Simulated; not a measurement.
# F2O2KAm, PBE0: a self-consistent calculation at fixed positions

Program: an electronic-structure code (development build), plane waves with its own PAW datasets. The cell matches entry 4124620 of the Crystallography Open Database, at 1.044 times its volume per atom.

## Input

Lengths are in Å, energies in eV and positions fractional. Keys for the starting density, mixing and convergence are left out.

```yaml
crystal:
  lattice:
    - [1.331229, -4.066878, 0.0]
    - [0.0, 2.251315, -3.639129]
    - [5.546516, 4.066878, 0.0]
  atoms:
    - { symbol: F, position: [0.356, 0.644, 0.068], spin: 0.0 }
    - { symbol: F, position: [0.644, 0.356, 0.932], spin: 0.0 }
    - { symbol: O, position: [0.102, 0.898, 0.306], spin: 0.0 }
    - { symbol: O, position: [0.898, 0.102, 0.694], spin: 0.0 }
    - { symbol: K, position: [0.5, 0.5, 0.5], spin: 0.0 }
    - { symbol: Am, position: [0.0, 0.0, 0.0], spin: 6.0 }
kpoints:
  mp_grid: { grid: [5, 5, 3], shift: [0, 0, 0] }
magnetization:
  spin_polarized: true
scf:
  occupations: { method: fermi_dirac }
hamiltonian:
  pseudopotentials: { kind: paw }
  xc: pbe0
basis:
  ecutwfc: 420
```

## Result

- Free energy: -19903.8574 eV per cell, -3317.3096 eV per atom (its zero depends on the PAW datasets)
- Energy extrapolated to zero smearing: -19903.8574 eV per cell
- Valence electrons: 52
- k-points at the start of the run: 24
- Spin: collinear
- Total spin moment of the cell: about 4.0 μB

Electrons near each atom are the smooth valence density's integral over a sphere (radii in Å: F 0.96, O 0.95, K 1.40, Am 1.40). The spheres may overlap, only waves up to 11 Å⁻¹ are summed, and the values aren't ionic charges. The spin moments are the program's own, from other spheres that don't overlap.

| Atom | Electrons | Spin moment, μB |
|---|---|---|
| F 1 | 6.75 | 0.01 |
| F 2 | 6.75 | 0.01 |
| O 3 | 5.62 | -0.45 |
| O 4 | 5.62 | -0.45 |
| K 5 | 7.85 | -0.01 |
| Am 6 | 14.56 | 4.10 |

Long-wave Fourier components of the smooth valence density, as the integral over the cell of the density times exp(-iG·r), in electrons:

| h k l | d, Å | Re | Im |
|---|---|---|---|
| 0 0 1 | 6.419 | 14.7 | 0.00 |
| 1 0 0 | 3.639 | 4.83 | 0.00 |
| 0 1 0 | 3.639 | 4.83 | 0.00 |
| 1 -1 -1 | 3.639 | 4.83 | 0.00 |
| 1 0 -1 | 3.459 | 15.5 | 0.00 |
| 1 -1 0 | 3.459 | 15.5 | 0.00 |
| 0 1 1 | 3.459 | 15.5 | 0.00 |
| 0 0 2 | 3.209 | 14.8 | 0.00 |
| 0 1 -1 | 2.937 | -3.90 | 0.00 |
| 1 0 1 | 2.937 | -3.90 | 0.00 |
| 1 -1 -2 | 2.937 | -3.90 | 0.00 |
| 1 0 -2 | 2.670 | -3.42 | 0.00 |
| 0 1 2 | 2.670 | -3.42 | 0.00 |
| 1 -1 1 | 2.670 | -3.42 | 0.00 |

This state isn't known to be the ground state. An open f shell has many self-consistent states, and a run often ends in a higher one.
